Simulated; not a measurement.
# Br6SnRb2, a composed functional: a self-consistent calculation at fixed positions

Program: an electronic-structure code (development build), plane waves with its own PAW datasets. The cell is a known structure type with other elements put in, at an estimated volume, with no exact symmetry. It was generated, and needn't be a real material.

## Input

Lengths are in Å, energies in eV and positions fractional. Keys for the starting density, mixing and convergence are left out.

```yaml
crystal:
  lattice:
    - [0.12826935, 5.23118922, 5.11831411]
    - [5.37053454, 0.04733482, 5.19924962]
    - [5.19773863, 5.13932784, 0.22013073]
  atoms:
    - { symbol: Br, position: [0.744243, 0.224025, 0.266175] }
    - { symbol: Br, position: [0.319088, 0.712638, 0.228926] }
    - { symbol: Br, position: [0.232599, 0.729242, 0.752083] }
    - { symbol: Br, position: [0.77349, 0.242276, 0.695248] }
    - { symbol: Br, position: [0.231519, 0.204996, 0.804781] }
    - { symbol: Br, position: [0.735295, 0.779823, 0.248152] }
    - { symbol: Sn, position: [0.510761, 0.509275, 0.471145] }
    - { symbol: Rb, position: [0.301201, 0.25063, 0.266906] }
    - { symbol: Rb, position: [0.754617, 0.781154, 0.720149] }
kpoints:
  mp_grid: { grid: [3, 3, 3], shift: [0.5, 0.5, 0.0] }
magnetization:
  spin_polarized: false
scf:
  occupations: { method: fermi_dirac }
  lower_state_search: "off"
hamiltonian:
  pseudopotentials: { kind: paw }
  xc:
    exchange: { pbe: { weight: 1.0, kappa: 0.681, mu: 0.2727 } }
    correlation: pbesol
basis:
  ecutwfc: 420
```

## Result

- Free energy: -29570.6948 eV per cell, -3285.6328 eV per atom (its zero depends on the PAW datasets)
- Energy extrapolated to zero smearing: -29570.6946 eV per cell
- Valence electrons: 74
- k-points at the start of the run: 14
- Spin: not polarised

Electrons near each atom are the smooth valence density's integral over a sphere (radii in Å: Br 1.40, Sn 1.40, Rb 1.40). The spheres may overlap, only waves up to 11 Å⁻¹ are summed, and the values aren't ionic charges.

| Atom | Electrons |
|---|---|
| Br 1 | 6.16 |
| Br 2 | 6.30 |
| Br 3 | 6.11 |
| Br 4 | 6.13 |
| Br 5 | 6.07 |
| Br 6 | 6.15 |
| Sn 7 | 12.46 |
| Rb 8 | 7.47 |
| Rb 9 | 7.46 |

Long-wave Fourier components of the smooth valence density, as its integral over the cell times exp(-iG·r), in electrons:

| h k l | d, Å | Re | Im |
|---|---|---|---|
| 1 1 1 | 6.090 | -10.8 | -1.62 |
| 0 1 0 | 6.013 | -8.57 | 0.38 |
| 1 0 0 | 5.889 | -14.7 | 1.63 |
| 0 0 1 | 5.749 | -13.1 | -2.61 |
| 0 1 1 | 5.213 | 7.52 | 3.85 |
| 1 0 1 | 5.160 | 9.26 | 3.00 |
| 1 1 0 | 5.041 | 8.60 | 1.35 |
| 1 2 1 | 3.735 | 11.6 | -4.41 |
| 1 -1 0 | 3.685 | 12.2 | 3.35 |
| 2 1 1 | 3.657 | 10.7 | -1.41 |
| 1 1 2 | 3.649 | 11.3 | -4.28 |
| 0 1 -1 | 3.557 | 11.7 | -2.85 |
| 1 0 -1 | 3.522 | 10.4 | -11.0 |
| 0 2 1 | 3.184 | -7.37 | -0.83 |

This state isn't known to be the ground state.
